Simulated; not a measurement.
# O2Sm2Cl2, PBEsol with spin-orbit coupling: a self-consistent calculation at fixed positions

Program: an electronic-structure code (development build), plane waves with its own PAW datasets. The cell is a known structure type with other elements put in, at an estimated volume. It was generated, and needn't be a real material.

## Input

Lengths are in Å, energies in eV and positions fractional. Keys for the starting density, mixing and convergence are left out.

```yaml
crystal:
  lattice:
    - [3.856185, 0.0, 0.0]
    - [0.0, 3.856185, 0.0]
    - [0.0, 0.0, 6.511921]
  atoms:
    - { symbol: O, position: [0.0, 0.0, 0.0] }
    - { symbol: O, position: [0.5, 0.5, 0.0] }
    - { symbol: Sm, position: [0.0, 0.5, 0.17], spin: 5, spin_axis: [0.0, 0.0, 1.0] }
    - { symbol: Sm, position: [0.5, 0.0, 0.83], spin: 5, spin_axis: [0.0, 0.0, 1.0] }
    - { symbol: Cl, position: [0.0, 0.5, 0.63] }
    - { symbol: Cl, position: [0.5, 0.0, 0.37] }
kpoints:
  mp_grid: { grid: [5, 5, 3], shift: [0.0, 0.0, 0.5] }
magnetization:
  noncollinear: true
  spin_orbit: true
scf:
  occupations: { method: fermi_dirac, width: 0.0219 }
hamiltonian:
  pseudopotentials: { kind: paw_fr }
  xc: pbesol
basis:
  ecutwfc: 420
```

## Result

- Free energy: -19561.3881 eV per cell, -3260.2313 eV per atom (its zero depends on the PAW datasets)
- Energy extrapolated to zero smearing: -19561.3772 eV per cell
- Valence electrons: 58
- k-points at the start of the run: 12
- Spin: spinor wavefunctions
- Total spin moment of the cell: about (0.0, 0.0, 9.9) μB

Electrons near each atom are the smooth valence density's integral over a sphere (radii in Å: O 0.95, Sm 1.40, Cl 1.28). The spheres may overlap, only waves up to 11 Å⁻¹ are summed, and the values aren't ionic charges. The spin moments are the program's own, under a smooth weight round each atom that overlaps its neighbours', so an atom can show some of a neighbour's spin and they needn't add up to the total.

| Atom | Electrons | Spin moment (x, y, z), μB |
|---|---|---|
| O 1 | 5.76 | 0.00, 0.00, 0.13 |
| O 2 | 5.76 | 0.00, 0.00, 0.13 |
| Sm 3 | 13.91 | 0.00, 0.00, 4.79 |
| Sm 4 | 13.91 | 0.00, 0.00, 4.79 |
| Cl 5 | 6.25 | 0.00, 0.00, -0.03 |
| Cl 6 | 6.25 | 0.00, 0.00, -0.03 |

Long-wave Fourier components of the smooth valence density, as its integral over the cell times exp(-iG·r), in electrons:

| h k l | d, Å | Re | Im |
|---|---|---|---|
| 0 0 1 | 6.512 | 16.2 | 0.00 |
| 0 1 1 | 3.318 | 0.00 | 10.8 |
| 0 1 -1 | 3.318 | 0.00 | -10.8 |
| 1 0 1 | 3.318 | 0.00 | -10.8 |
| 1 0 -1 | 3.318 | 0.00 | 10.8 |
| 0 0 2 | 3.256 | -0.98 | 0.00 |
| 1 1 0 | 2.727 | -13.3 | 0.00 |
| 1 -1 0 | 2.727 | -13.3 | 0.00 |
| 1 1 1 | 2.515 | 4.60 | 0.00 |
| 1 1 -1 | 2.515 | 4.60 | 0.00 |
| 1 -1 1 | 2.515 | 4.60 | 0.00 |
| 1 -1 -1 | 2.515 | 4.60 | 0.00 |
| 0 1 2 | 2.488 | 0.00 | 17.0 |
| 0 1 -2 | 2.488 | 0.00 | -17.0 |

This state isn't known to be the ground state. An open f shell has many self-consistent states, and a run often ends in a higher one.
